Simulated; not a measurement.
# MnAu2, a composed functional: a self-consistent calculation at fixed positions

Program: an electronic-structure code (development build), plane waves with its own PAW datasets. The cell is a known structure type with other elements put in, at an estimated volume. It was generated, and needn't be a real material.

## Input

Lengths are in Å, energies in eV and positions fractional. Keys for the starting density, mixing and convergence are left out.

```yaml
crystal:
  lattice:
    - [1.591879, 2.757213, 0.0]
    - [-1.591879, 2.757213, 0.0]
    - [0.0, 0.0, 5.319397]
  atoms:
    - { symbol: Mn, position: [0.0, 0.0, 0.0], spin: 4.5 }
    - { symbol: Au, position: [0.33333, 0.33334, 0.25] }
    - { symbol: Au, position: [0.66667, 0.66666, 0.75] }
kpoints:
  mp_grid: { grid: [6, 6, 4], shift: [0, 0, 0] }
magnetization:
  spin_polarized: true
scf:
  occupations: { method: fermi_dirac }
hamiltonian:
  pseudopotentials: { kind: paw }
  xc: { exchange: pbe, correlation: pbe, exx: { coeff: 0.372 } }
basis:
  ecutwfc: 420
```

## Result

- Free energy: -30193.4472 eV per cell, -10064.4824 eV per atom (its zero depends on the PAW datasets)
- Energy extrapolated to zero smearing: -30193.4444 eV per cell
- Valence electrons: 53
- k-points at the start of the run: 24
- Spin: collinear
- Total spin moment of the cell: about 4.3 μB

Electrons near each atom are the smooth valence density's integral over a sphere (radii in Å: Mn 1.40, Au 1.40). The spheres may overlap, only waves up to 11 Å⁻¹ are summed, and the values aren't ionic charges. The spin moments are the program's own, from other spheres that don't overlap.

| Atom | Electrons | Spin moment, μB |
|---|---|---|
| Mn 1 | 15.91 | 3.78 |
| Au 2 | 18.30 | 0.14 |
| Au 3 | 18.30 | 0.14 |

Long-wave Fourier components of the smooth valence density, as its integral over the cell times exp(-iG·r), in electrons:

| h k l | d, Å | Re | Im |
|---|---|---|---|
| 0 0 1 | 5.319 | 13.2 | 0.00 |
| 0 1 0 | 2.757 | -0.97 | 0.00 |
| 1 0 0 | 2.757 | -0.97 | 0.00 |
| 1 1 0 | 2.757 | -0.97 | 0.00 |
| 0 0 2 | 2.660 | -11.3 | 0.00 |
| 0 1 1 | 2.448 | -7.46 | 0.00 |
| 0 1 -1 | 2.448 | 25.4 | 0.00 |
| 1 0 1 | 2.448 | -7.46 | 0.00 |
| 1 0 -1 | 2.448 | 25.4 | 0.00 |
| 1 1 1 | 2.448 | 25.4 | 0.00 |
| 1 1 -1 | 2.448 | -7.46 | 0.00 |
| 0 1 2 | 1.914 | 13.7 | 0.00 |
| 0 1 -2 | 1.914 | 13.9 | 0.00 |
| 1 0 2 | 1.914 | 13.7 | 0.00 |

This state isn't known to be the ground state.
